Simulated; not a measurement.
# Si2SrCo2, a composed functional: a self-consistent calculation at fixed positions

Program: an electronic-structure code (development build), plane waves with its own PAW datasets. The cell is a known structure type with other elements put in, then strained and with its atoms displaced. It was generated, and needn't be a real material.

## Input

Lengths are in Å, energies in eV and positions fractional. Keys for the starting density, mixing and convergence are left out.

```yaml
crystal:
  lattice:
    - [-0.001627, 3.706696, -0.007155]
    - [3.757081, -0.001627, -0.015075]
    - [1.900793, 1.863482, -5.641555]
  atoms:
    - { symbol: Si, position: [0.39716, 0.356074, 0.308708] }
    - { symbol: Si, position: [0.629004, 0.663156, 0.683013] }
    - { symbol: Sr, position: [0.031763, 0.977521, 0.002914] }
    - { symbol: Co, position: [0.721254, 0.229016, 0.474855] }
    - { symbol: Co, position: [0.243547, 0.758686, 0.484265] }
kpoints:
  mp_grid: { grid: [5, 5, 3], shift: [0.0, 0.0, 0.5] }
magnetization:
  spin_polarized: false
scf:
  occupations: { method: fermi_dirac, width: 0.1234 }
  lower_state_search: "off"
hamiltonian:
  pseudopotentials: { kind: paw }
  xc: { exchange: r2scan, correlation: pbe }
basis:
  ecutwfc: 500
```

## Result

- Free energy: -15094.8024 eV per cell, -3018.9605 eV per atom (its zero depends on the PAW datasets)
- Energy extrapolated to zero smearing: -15094.7679 eV per cell
- Valence electrons: 52
- k-points at the start of the run: 38
- Spin: not polarised

Electrons near each atom are the smooth valence density's integral over a sphere (radii in Å: Si 1.40, Sr 1.40, Co 1.39). The spheres may overlap, only waves up to 11 Å⁻¹ are summed, and the values aren't ionic charges.

| Atom | Electrons |
|---|---|
| Si 1 | 5.10 |
| Si 2 | 4.12 |
| Sr 3 | 8.14 |
| Co 4 | 17.73 |
| Co 5 | 17.57 |

Long-wave Fourier components of the smooth valence density, as its integral over the cell times exp(-iG·r), in electrons:

| h k l | d, Å | Re | Im |
|---|---|---|---|
| 0 0 1 | 5.630 | -25.3 | -4.19 |
| 0 1 1 | 3.573 | 0.40 | 0.22 |
| 0 1 0 | 3.555 | 6.19 | 0.99 |
| 1 0 1 | 3.525 | 7.06 | -0.48 |
| 1 0 0 | 3.517 | 1.05 | -1.10 |
| 0 0 2 | 2.815 | 26.5 | 6.02 |
| 0 1 2 | 2.666 | 8.85 | 1.41 |
| 0 1 -1 | 2.645 | 3.73 | 0.66 |
| 1 0 2 | 2.643 | 2.28 | -2.10 |
| 1 -1 0 | 2.640 | -18.4 | -3.07 |
| 1 1 1 | 2.637 | -16.9 | -6.92 |
| 1 0 -1 | 2.632 | 6.04 | -0.89 |
| 1 1 2 | 2.396 | 22.6 | 8.32 |
| 1 -1 -1 | 2.393 | 25.1 | -2.30 |

This state isn't known to be the ground state.
